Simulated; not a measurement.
# Cu2Sc2O4, PBE +U: a self-consistent calculation at fixed positions

Program: an electronic-structure code (development build), plane waves with its own PAW datasets. The cell matches entry 4000165 of the Crystallography Open Database, at 0.975 times its volume per atom.

## Input

Lengths are in Å, energies in eV and positions fractional. Keys for the starting density, mixing and convergence are left out.

```yaml
crystal:
  lattice:
    - [3.20414338, 0.0, 0.0]
    - [-1.60207169, 2.77486848, 0.0]
    - [0.0, 0.0, 11.32133966]
  atoms:
    - { symbol: Cu, position: [0.3333, 0.6667, 0.25] }
    - { symbol: Cu, position: [0.6666, 0.3333, 0.75] }
    - { symbol: Sc, position: [0.0, 0.0, 0.0] }
    - { symbol: Sc, position: [0.0, 0.0, 0.5] }
    - { symbol: O, position: [0.3333, 0.6667, 0.08976] }
    - { symbol: O, position: [0.6666, 0.3333, 0.58976] }
    - { symbol: O, position: [0.3333, 0.6667, 0.41024] }
    - { symbol: O, position: [0.6667, 0.3334, 0.91024] }
kpoints:
  mp_grid: { grid: [6, 6, 2], shift: [0.0, 0.0, 0.0] }
magnetization:
  spin_polarized: false
scf:
  occupations: { method: fermi_dirac }
hamiltonian:
  pseudopotentials: { kind: paw }
  xc: pbe
  hubbard: { projectors: atomic, sites: [{ species: Cu, l: d, u_eff: 1.92 }] }
basis:
  ecutwfc: 420
```

## Result

- Free energy: -19800.3004 eV per cell, -2475.0376 eV per atom (its zero depends on the PAW datasets)
- Energy extrapolated to zero smearing: -19800.3004 eV per cell
- Valence electrons: 84
- k-points at the start of the run: 40
- Spin: not polarised

Electrons near each atom are the smooth valence density's integral over a sphere (radii in Å: Cu 1.40, Sc 1.40, O 0.95). The spheres may overlap, only waves up to 11 Å⁻¹ are summed, and the values aren't ionic charges.

| Atom | Electrons |
|---|---|
| Cu 1 | 19.10 |
| Cu 2 | 19.10 |
| Sc 3 | 10.03 |
| Sc 4 | 10.03 |
| O 5 | 5.79 |
| O 6 | 5.79 |
| O 7 | 5.79 |
| O 8 | 5.79 |

Eigenvalues of the Hubbard occupation matrices (for one spin):

- Cu 1 3d: 0.90 0.99 0.99 1.00 1.00
- Cu 2 3d: 0.90 0.99 0.99 1.00 1.00

Long-wave Fourier components of the smooth valence density, as its integral over the cell times exp(-iG·r), in electrons:

| h k l | d, Å | Re | Im |
|---|---|---|---|
| 0 0 2 | 5.661 | -7.21 | 0.00 |
| 0 0 4 | 2.830 | 29.6 | 0.00 |
| 1 0 0 | 2.775 | -10.8 | -0.01 |
| 1 -1 0 | 2.775 | -10.8 | -0.01 |
| 0 1 0 | 2.775 | -10.8 | 0.00 |
| 1 0 1 | 2.695 | -31.6 | -0.01 |
| 1 0 -1 | 2.695 | 31.6 | 0.01 |
| 1 -1 1 | 2.695 | 31.6 | 0.01 |
| 1 -1 -1 | 2.695 | -31.6 | -0.01 |
| 0 1 1 | 2.695 | 31.6 | 0.00 |
| 0 1 -1 | 2.695 | -31.6 | 0.00 |
| 1 0 2 | 2.492 | 20.5 | 0.01 |
| 1 0 -2 | 2.492 | 20.5 | 0.00 |
| 1 -1 2 | 2.492 | 20.5 | 0.00 |

This state isn't known to be the ground state.
